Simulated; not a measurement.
# La2Y2Se4O2, PBE0: a self-consistent calculation at fixed positions

Program: an electronic-structure code (development build), plane waves with its own PAW datasets. The cell is a known structure type with other elements put in, at an estimated volume. It was generated, and needn't be a real material.

## Input

Lengths are in Å, energies in eV and positions fractional. Keys for the starting density, mixing and convergence are left out.

```yaml
crystal:
  lattice:
    - [4.250271, 0.0, 0.0]
    - [0.0, 4.232206, 0.0]
    - [0.0, 0.0, 13.206886]
  atoms:
    - { symbol: La, position: [0.25, 0.25, 0.0981] }
    - { symbol: La, position: [0.75, 0.75, 0.9019] }
    - { symbol: "Y", position: [0.25, 0.25, 0.6077] }
    - { symbol: "Y", position: [0.75, 0.75, 0.3923] }
    - { symbol: Se, position: [0.25, 0.25, 0.4118] }
    - { symbol: Se, position: [0.75, 0.75, 0.5882] }
    - { symbol: Se, position: [0.25, 0.25, 0.7903] }
    - { symbol: Se, position: [0.75, 0.75, 0.2097] }
    - { symbol: O, position: [0.75, 0.25, 0.0] }
    - { symbol: O, position: [0.25, 0.75, 0.0] }
kpoints:
  mp_grid: { grid: [3, 3, 1], shift: [0, 0, 0] }
magnetization:
  spin_polarized: false
scf:
  occupations: { method: fermi_dirac, width: 0.0165 }
hamiltonian:
  pseudopotentials: { kind: paw }
  xc: pbe0
basis:
  ecutwfc: 420
```

## Result

The hybrid ran on the mesh above. Its free energy and density were then corrected to a 4×4×2 mesh, by adding the change that a PBE run showed between the two meshes.

- Free energy: -43244.3239 eV per cell, -4324.4324 eV per atom (its zero depends on the PAW datasets)
- Valence electrons: 120
- k-points at the start of the run: 4
- Spin: not polarised

Electrons near each atom are the smooth valence density's integral over a sphere (radii in Å: La 1.40, Y 1.40, Se 1.40, O 0.95). The spheres may overlap, only waves up to 11 Å⁻¹ are summed, and the values aren't ionic charges.

| Atom | Electrons |
|---|---|
| La 1 | 8.07 |
| La 2 | 8.07 |
| Y 3 | 8.98 |
| Y 4 | 8.98 |
| Se 5 | 15.26 |
| Se 6 | 15.26 |
| Se 7 | 15.26 |
| Se 8 | 15.26 |
| O 9 | 5.67 |
| O 10 | 5.67 |

Long-wave Fourier components of the smooth valence density, as its integral over the cell times exp(-iG·r), in electrons:

| h k l | d, Å | Re | Im |
|---|---|---|---|
| 0 0 1 | 13.207 | -6.18 | 0.00 |
| 0 0 2 | 6.603 | 8.42 | 0.00 |
| 0 0 3 | 4.402 | -2.00 | 0.00 |
| 1 0 1 | 4.046 | 13.3 | 0.00 |
| 1 0 -1 | 4.046 | -13.3 | 0.00 |
| 0 1 1 | 4.030 | 13.3 | 0.00 |
| 0 1 -1 | 4.030 | -13.3 | 0.00 |
| 1 0 2 | 3.574 | 11.6 | 0.00 |
| 1 0 -2 | 3.574 | -11.6 | 0.00 |
| 0 1 2 | 3.563 | 11.6 | 0.00 |
| 0 1 -2 | 3.563 | -11.6 | 0.00 |
| 0 0 4 | 3.302 | -8.91 | 0.00 |
| 1 0 3 | 3.058 | -36.7 | 0.00 |
| 1 0 -3 | 3.058 | 36.7 | 0.00 |

This state isn't known to be the ground state.
